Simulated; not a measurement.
# Sb4Nb2, PBE: a self-consistent calculation at fixed positions

Program: an electronic-structure code (development build), plane waves with its own PAW datasets. The cell is strained, with displaced atoms. It was generated, and needn't be a real material.

## Input

Lengths are in Å, energies in eV and positions fractional. Keys for the starting density, mixing and convergence are left out.

```yaml
crystal:
  lattice:
    - [-0.109633, 3.67301, 0.003913]
    - [5.181919, -1.990807, 0.091984]
    - [-1.138272, 1.857368, -7.375022]
  atoms:
    - { symbol: Sb, position: [0.481293, 0.743356, 0.903063] }
    - { symbol: Sb, position: [0.615704, 0.305653, 0.092425] }
    - { symbol: Sb, position: [0.837774, 0.215997, 0.554276] }
    - { symbol: Sb, position: [0.127105, 0.772291, 0.463731] }
    - { symbol: Nb, position: [0.169996, 0.095765, 0.839063] }
    - { symbol: Nb, position: [0.801223, 0.877371, 0.163797] }
kpoints:
  mp_grid: { grid: [5, 4, 3], shift: [0.5, 0.0, 0.5] }
magnetization:
  spin_polarized: false
scf:
  occupations: { method: fermi_dirac }
  lower_state_search: "off"
hamiltonian:
  pseudopotentials: { kind: paw }
  xc: pbe
basis:
  ecutwfc: 420
```

## Result

- Free energy: -35041.3355 eV per cell, -5840.2226 eV per atom (its zero depends on the PAW datasets)
- Energy extrapolated to zero smearing: -35041.2902 eV per cell
- Valence electrons: 86
- k-points at the start of the run: 31
- Spin: not polarised

Electrons near each atom are the smooth valence density's integral over a sphere (radii in Å: Sb 1.40, Nb 1.40). The spheres may overlap, only waves up to 11 Å⁻¹ are summed, and the values aren't ionic charges.

| Atom | Electrons |
|---|---|
| Sb 1 | 13.55 |
| Sb 2 | 13.33 |
| Sb 3 | 13.14 |
| Sb 4 | 13.14 |
| Nb 5 | 11.60 |
| Nb 6 | 11.52 |

Long-wave Fourier components of the smooth valence density, as its integral over the cell times exp(-iG·r), in electrons:

| h k l | d, Å | Re | Im |
|---|---|---|---|
| 0 0 1 | 7.356 | 8.59 | 1.68 |
| 0 1 0 | 5.052 | 15.2 | 2.19 |
| 0 1 -1 | 4.524 | -3.85 | -2.71 |
| 0 1 1 | 3.879 | 3.53 | 3.32 |
| 0 0 2 | 3.678 | 17.4 | -1.59 |
| 1 -1 1 | 3.462 | 7.63 | 2.12 |
| 1 -1 0 | 3.379 | -3.57 | -0.20 |
| 1 0 0 | 3.340 | 0.98 | 7.16 |
| 1 0 1 | 3.256 | -10.3 | 3.28 |
| 0 1 -2 | 3.236 | 14.8 | -2.36 |
| 1 -1 2 | 2.932 | -19.7 | 2.28 |
| 1 0 -1 | 2.864 | -29.5 | 3.52 |
| 1 -1 -1 | 2.788 | 21.0 | 0.89 |
| 0 1 2 | 2.766 | -19.6 | 2.73 |

This state isn't known to be the ground state.
